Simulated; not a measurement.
# Sn16Pt4Te4K4Mn2, r2SCAN: a self-consistent calculation at fixed positions

Program: an electronic-structure code (development build), plane waves with its own PAW datasets. The cell is a stack of two films. It was generated, and needn't be a real material.

## Input

Lengths are in Å, energies in eV and positions fractional. Keys for the starting density, mixing and convergence are left out.

```yaml
crystal:
  lattice:
    - [6.604813, 0.037425, -0.075163]
    - [0.03928, 7.094534, -0.025155]
    - [-0.212925, -0.067896, 18.980339]
  atoms:
    - { symbol: Sn, position: [0.659233, 0.065809, 0.206937] }
    - { symbol: Sn, position: [0.661317, 0.557633, 0.478217] }
    - { symbol: Sn, position: [0.671408, 0.387023, 0.064345] }
    - { symbol: Sn, position: [0.669491, 0.91208, 0.342079] }
    - { symbol: Sn, position: [0.338172, 0.039745, 0.072389] }
    - { symbol: Sn, position: [0.336497, 0.566537, 0.340755] }
    - { symbol: Sn, position: [0.345033, 0.396053, 0.206722] }
    - { symbol: Sn, position: [0.350989, 0.90608, 0.478078] }
    - { symbol: Sn, position: [0.83704, 0.903187, 0.070127] }
    - { symbol: Sn, position: [0.834701, 0.392441, 0.344265] }
    - { symbol: Sn, position: [0.826062, 0.554288, 0.207197] }
    - { symbol: Sn, position: [0.844339, 0.063338, 0.478809] }
    - { symbol: Sn, position: [0.165614, 0.900519, 0.207981] }
    - { symbol: Sn, position: [0.172562, 0.399093, 0.48217] }
    - { symbol: Sn, position: [0.169842, 0.558513, 0.063689] }
    - { symbol: Sn, position: [0.16957, 0.058124, 0.335199] }
    - { symbol: Pt, position: [0.504811, 0.73647, 0.141332] }
    - { symbol: Pt, position: [0.506787, 0.234925, 0.408031] }
    - { symbol: Pt, position: [0.007798, 0.225997, 0.135976] }
    - { symbol: Pt, position: [0.00842, 0.736359, 0.410975] }
    - { symbol: Te, position: [0.775325, 0.9528, 0.690048] }
    - { symbol: Te, position: [0.78375, 0.567192, 0.869445] }
    - { symbol: Te, position: [0.276643, 0.964911, 0.86875] }
    - { symbol: Te, position: [0.262701, 0.566598, 0.688064] }
    - { symbol: K, position: [0.777769, 0.100726, 0.905607] }
    - { symbol: K, position: [0.767842, 0.433851, 0.662941] }
    - { symbol: K, position: [0.281663, 0.107489, 0.66174] }
    - { symbol: K, position: [0.265862, 0.441148, 0.899817] }
    - { symbol: Mn, position: [0.018661, 0.76975, 0.78061] }
    - { symbol: Mn, position: [0.528962, 0.763195, 0.77888] }
kpoints:
  mp_grid: { grid: [3, 3, 1], shift: [0.5, 0.0, 0.5] }
magnetization:
  spin_polarized: false
scf:
  occupations: { method: methfessel_paxton, width: 0.2325 }
  lower_state_search: "off"
hamiltonian:
  pseudopotentials: { kind: paw }
  xc: r2scan
basis:
  ecutwfc: 500
```

## Result

- Free energy: -188725.4997 eV per cell, -6290.8500 eV per atom (its zero depends on the PAW datasets)
- Energy extrapolated to zero smearing: -188725.4931 eV per cell
- Valence electrons: 426
- k-points at the start of the run: 5
- Spin: not polarised

Electrons near each atom are the smooth valence density's integral over a sphere (radii in Å: Sn 1.40, Pt 1.40, Te 1.40, K 1.40, Mn 1.40). The spheres may overlap, only waves up to 11 Å⁻¹ are summed, and the values aren't ionic charges.

| Atom | Electrons |
|---|---|
| Sn 1 | 12.24 |
| Sn 2 | 12.15 |
| Sn 3 | 12.11 |
| Sn 4 | 12.24 |
| Sn 5 | 12.17 |
| Sn 6 | 12.21 |
| Sn 7 | 12.22 |
| Sn 8 | 12.13 |
| Sn 9 | 12.15 |
| Sn 10 | 12.23 |
| Sn 11 | 12.20 |
| Sn 12 | 12.14 |
| Sn 13 | 12.28 |
| Sn 14 | 12.11 |
| Sn 15 | 12.11 |
| Sn 16 | 12.25 |
| Pt 17 | 17.02 |
| Pt 18 | 17.04 |
| Pt 19 | 16.99 |
| Pt 20 | 16.96 |
| Te 21 | 14.13 |
| Te 22 | 14.12 |
| Te 23 | 14.11 |
| Te 24 | 14.11 |
| K 25 | 7.84 |
| K 26 | 7.83 |
| K 27 | 7.83 |
| K 28 | 7.85 |
| Mn 29 | 14.13 |
| Mn 30 | 14.07 |

Long-wave Fourier components of the smooth valence density, as its integral over the cell times exp(-iG·r), in electrons:

| h k l | d, Å | Re | Im |
|---|---|---|---|
| 0 0 1 | 18.976 | -6.15 | -69.0 |
| 0 0 2 | 9.488 | -25.8 | 12.6 |
| 0 1 0 | 7.094 | 5.91 | 29.3 |
| 0 1 -1 | 6.660 | 34.6 | 7.36 |
| 0 1 1 | 6.630 | -31.0 | 5.02 |
| 1 0 0 | 6.603 | -1.15 | 0.69 |
| 0 0 3 | 6.325 | -40.7 | -86.6 |
| 1 0 -1 | 6.281 | 2.63 | -3.74 |
| 1 0 1 | 6.193 | 1.61 | 4.14 |
| 0 1 -2 | 5.701 | 6.80 | -30.8 |
| 0 1 2 | 5.663 | -16.2 | -31.5 |
| 1 0 -2 | 5.478 | 2.69 | -0.77 |
| 1 0 2 | 5.364 | 0.43 | 1.23 |
| 1 1 0 | 4.860 | 1.47 | 0.56 |

This state isn't known to be the ground state.
